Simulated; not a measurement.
# Sm3Sn3Mg3, PBE: a self-consistent calculation at fixed positions

Program: an electronic-structure code (development build), plane waves with its own PAW datasets. The cell is a known structure type with other elements put in, at an estimated volume. It was generated, and needn't be a real material.

## Input

Lengths are in Å, energies in eV and positions fractional. Keys for the starting density, mixing and convergence are left out.

```yaml
crystal:
  lattice:
    - [3.79739, 6.577272, 0.0]
    - [-3.79739, 6.577272, 0.0]
    - [0.0, 0.0, 4.691745]
  atoms:
    - { symbol: Sm, position: [0.56823, 0.43177, 0.0] }
    - { symbol: Sm, position: [0.43177, 0.0, 0.0] }
    - { symbol: Sm, position: [0.0, 0.56823, 0.0] }
    - { symbol: Sn, position: [0.0, 0.0, 0.0] }
    - { symbol: Mg, position: [0.2428, 0.7572, 0.5] }
    - { symbol: Mg, position: [0.7572, 0.0, 0.5] }
    - { symbol: Mg, position: [0.0, 0.2428, 0.5] }
    - { symbol: Sn, position: [0.3333, 0.3334, 0.5] }
    - { symbol: Sn, position: [0.6667, 0.6666, 0.5] }
kpoints:
  mp_grid: { grid: [3, 3, 4], shift: [0.0, 0.0, 0.0] }
magnetization:
  spin_polarized: false
scf:
  occupations: { method: cold, width: 0.0324 }
  lower_state_search: "off"
hamiltonian:
  pseudopotentials: { kind: paw }
  xc: pbe
basis:
  ecutwfc: 420
```

## Result

- Free energy: -48567.8267 eV per cell, -5396.4252 eV per atom (its zero depends on the PAW datasets)
- Energy extrapolated to zero smearing: -48567.8366 eV per cell
- Valence electrons: 120
- k-points at the start of the run: 12
- Spin: not polarised

Electrons near each atom are the smooth valence density's integral over a sphere (radii in Å: Sm 1.40, Sn 1.40, Mg 1.40). The spheres may overlap, only waves up to 11 Å⁻¹ are summed, and the values aren't ionic charges.

| Atom | Electrons |
|---|---|
| Sm 1 | 13.70 |
| Sm 2 | 13.70 |
| Sm 3 | 13.70 |
| Sn 4 | 12.36 |
| Mg 5 | 8.96 |
| Mg 6 | 8.96 |
| Mg 7 | 8.96 |
| Sn 8 | 12.43 |
| Sn 9 | 12.43 |

Long-wave Fourier components of the smooth valence density, as the integral over the cell of the density times exp(-iG·r), in electrons:

| h k l | d, Å | Re | Im |
|---|---|---|---|
| 0 1 0 | 6.577 | -1.40 | 0.00 |
| 1 1 0 | 6.577 | -1.38 | 0.00 |
| 1 0 0 | 6.577 | -1.38 | 0.00 |
| 0 0 1 | 4.692 | -0.20 | 0.00 |
| 0 1 1 | 3.820 | 2.45 | 0.00 |
| 0 1 -1 | 3.820 | 2.45 | 0.00 |
| 1 1 1 | 3.820 | 2.44 | 0.00 |
| 1 1 -1 | 3.820 | 2.44 | 0.00 |
| 1 0 1 | 3.820 | 2.44 | 0.00 |
| 1 0 -1 | 3.820 | 2.44 | 0.00 |
| 1 2 0 | 3.797 | 10.2 | -1.86 |
| 1 -1 0 | 3.797 | 10.2 | -1.86 |
| 2 1 0 | 3.797 | 10.2 | 1.86 |
| 0 2 0 | 3.289 | 14.3 | 0.00 |

This state isn't known to be the ground state. Spin polarisation was switched off, and a magnetic state may lie much lower.
